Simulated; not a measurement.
# Ag2Te4GaCl, r2SCAN: a self-consistent calculation at fixed positions

Program: an electronic-structure code (development build), plane waves with its own PAW datasets. The cell is a crystal's, with a point defect. It was generated, and needn't be a real material.

## Input

Lengths are in Å, energies in eV and positions fractional. Keys for the starting density, mixing and convergence are left out.

```yaml
crystal:
  lattice:
    - [0.035044, 6.496517, -0.038557]
    - [6.441492, 0.035044, -0.060813]
    - [3.296005, 3.302388, -6.124664]
  atoms:
    - { symbol: Ag, position: [0.998585, 0.969115, 0.005174] }
    - { symbol: Ag, position: [0.782717, 0.279092, 0.435855] }
    - { symbol: Te, position: [0.38811, 0.414868, 0.696726] }
    - { symbol: Te, position: [0.649752, 0.178715, 0.253525] }
    - { symbol: Te, position: [0.878821, 0.873777, 0.745274] }
    - { symbol: Te, position: [0.164569, 0.592669, 0.254371] }
    - { symbol: Ga, position: [0.537964, 0.496246, 0.99932] }
    - { symbol: Cl, position: [0.202689, 0.728461, 0.45769] }
kpoints:
  mp_grid: { grid: [3, 3, 3], shift: [0.0, 0.0, 0.0] }
magnetization:
  spin_polarized: false
scf:
  occupations: { method: fermi_dirac }
  lower_state_search: "off"
hamiltonian:
  pseudopotentials: { kind: paw }
  xc: r2scan
total_charge: -1
basis:
  ecutwfc: 500
```

## Result

- Free energy: -48051.2535 eV per cell, -6006.4067 eV per atom (its zero depends on the PAW datasets)
- Energy extrapolated to zero smearing: -48051.1721 eV per cell
- Valence electrons: 123
- k-points at the start of the run: 14
- Spin: not polarised

Electrons near each atom are the smooth valence density's integral over a sphere (radii in Å: Ag 1.40, Te 1.40, Ga 1.40, Cl 1.28). The spheres may overlap, only waves up to 11 Å⁻¹ are summed, and the values aren't ionic charges.

| Atom | Electrons |
|---|---|
| Ag 1 | 17.99 |
| Ag 2 | 18.44 |
| Te 3 | 14.07 |
| Te 4 | 14.47 |
| Te 5 | 14.19 |
| Te 6 | 14.37 |
| Ga 7 | 12.02 |
| Cl 8 | 6.41 |

Long-wave Fourier components of the smooth valence density, as its integral over the cell times exp(-iG·r), in electrons:

| h k l | d, Å | Re | Im |
|---|---|---|---|
| 0 0 1 | 6.074 | 1.78 | -9.33 |
| 1 0 1 | 5.757 | 7.37 | -5.55 |
| 0 1 1 | 5.735 | -0.56 | 19.4 |
| 1 0 0 | 5.700 | 9.07 | 13.8 |
| 0 1 0 | 5.646 | -6.22 | -9.95 |
| 1 1 1 | 4.598 | 4.67 | -10.3 |
| 1 -1 0 | 4.549 | 6.44 | -1.38 |
| 1 1 2 | 3.705 | 37.0 | -32.6 |
| 1 -1 -1 | 3.650 | 36.2 | -53.4 |
| 1 -1 1 | 3.632 | 38.5 | 42.3 |
| 1 1 0 | 3.628 | 49.9 | 38.6 |
| 0 1 2 | 3.458 | 10.8 | -1.12 |
| 1 0 2 | 3.455 | -4.45 | 13.2 |
| 1 0 -1 | 3.418 | 0.11 | -3.16 |

This state isn't known to be the ground state.
